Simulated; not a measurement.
# YbRbS2, PBE: a self-consistent calculation at fixed positions

Program: an electronic-structure code (development build), plane waves with its own PAW datasets. The cell is a crystal's, with a point defect. It was generated, and needn't be a real material.

## Input

Lengths are in Å, energies in eV and positions fractional. Keys for the starting density, mixing and convergence are left out.

```yaml
crystal:
  lattice:
    - [1.872582, 3.450941, -0.100134]
    - [-2.008827, 3.529603, -0.090053]
    - [0.025535, -2.543363, 8.070284]
  atoms:
    - { symbol: Yb, position: [0.01021, 0.991969, 0.993137] }
    - { symbol: Rb, position: [0.49127, 0.476791, 0.504112] }
    - { symbol: S, position: [0.227209, 0.231673, 0.680056] }
    - { symbol: S, position: [0.765149, 0.773332, 0.309714] }
kpoints:
  mp_grid: { grid: [6, 5, 3], shift: [0.5, 0.5, 0.0] }
magnetization:
  spin_polarized: false
scf:
  occupations: { method: fermi_dirac }
  lower_state_search: "off"
hamiltonian:
  pseudopotentials: { kind: paw }
  xc: pbe
basis:
  ecutwfc: 420
```

## Result

- Free energy: -18866.7610 eV per cell, -4716.6903 eV per atom (its zero depends on the PAW datasets)
- Energy extrapolated to zero smearing: -18866.6534 eV per cell
- Valence electrons: 45
- k-points at the start of the run: 45
- Spin: not polarised

Electrons near each atom are the smooth valence density's integral over a sphere (radii in Å: Yb 1.40, Rb 1.40, S 1.32). The spheres may overlap, only waves up to 11 Å⁻¹ are summed, and the values aren't ionic charges.

| Atom | Electrons |
|---|---|
| Yb 1 | 21.80 |
| Rb 2 | 7.77 |
| S 3 | 5.22 |
| S 4 | 5.18 |

Long-wave Fourier components of the smooth valence density, as the integral over the cell of the density times exp(-iG·r), in electrons:

| h k l | d, Å | Re | Im |
|---|---|---|---|
| 0 0 1 | 7.998 | 10.0 | 1.02 |
| 0 0 2 | 3.999 | 18.8 | 0.97 |
| 1 1 -1 | 3.475 | 13.9 | -2.12 |
| 0 1 0 | 3.403 | 13.5 | 0.17 |
| 0 1 -1 | 3.333 | 16.1 | 1.22 |
| 1 1 0 | 3.298 | 16.0 | 0.64 |
| 1 0 0 | 3.287 | 13.2 | -1.36 |
| 1 0 -1 | 3.238 | 15.9 | -1.42 |
| 1 1 -2 | 3.087 | 25.6 | -0.88 |
| 0 1 1 | 2.963 | 24.8 | 2.08 |
| 1 0 1 | 2.875 | 24.2 | 0.03 |
| 0 1 -2 | 2.829 | 15.0 | -1.55 |
| 1 0 -2 | 2.779 | 14.6 | -2.86 |
| 1 1 1 | 2.749 | 14.6 | -0.09 |

This state isn't known to be the ground state.
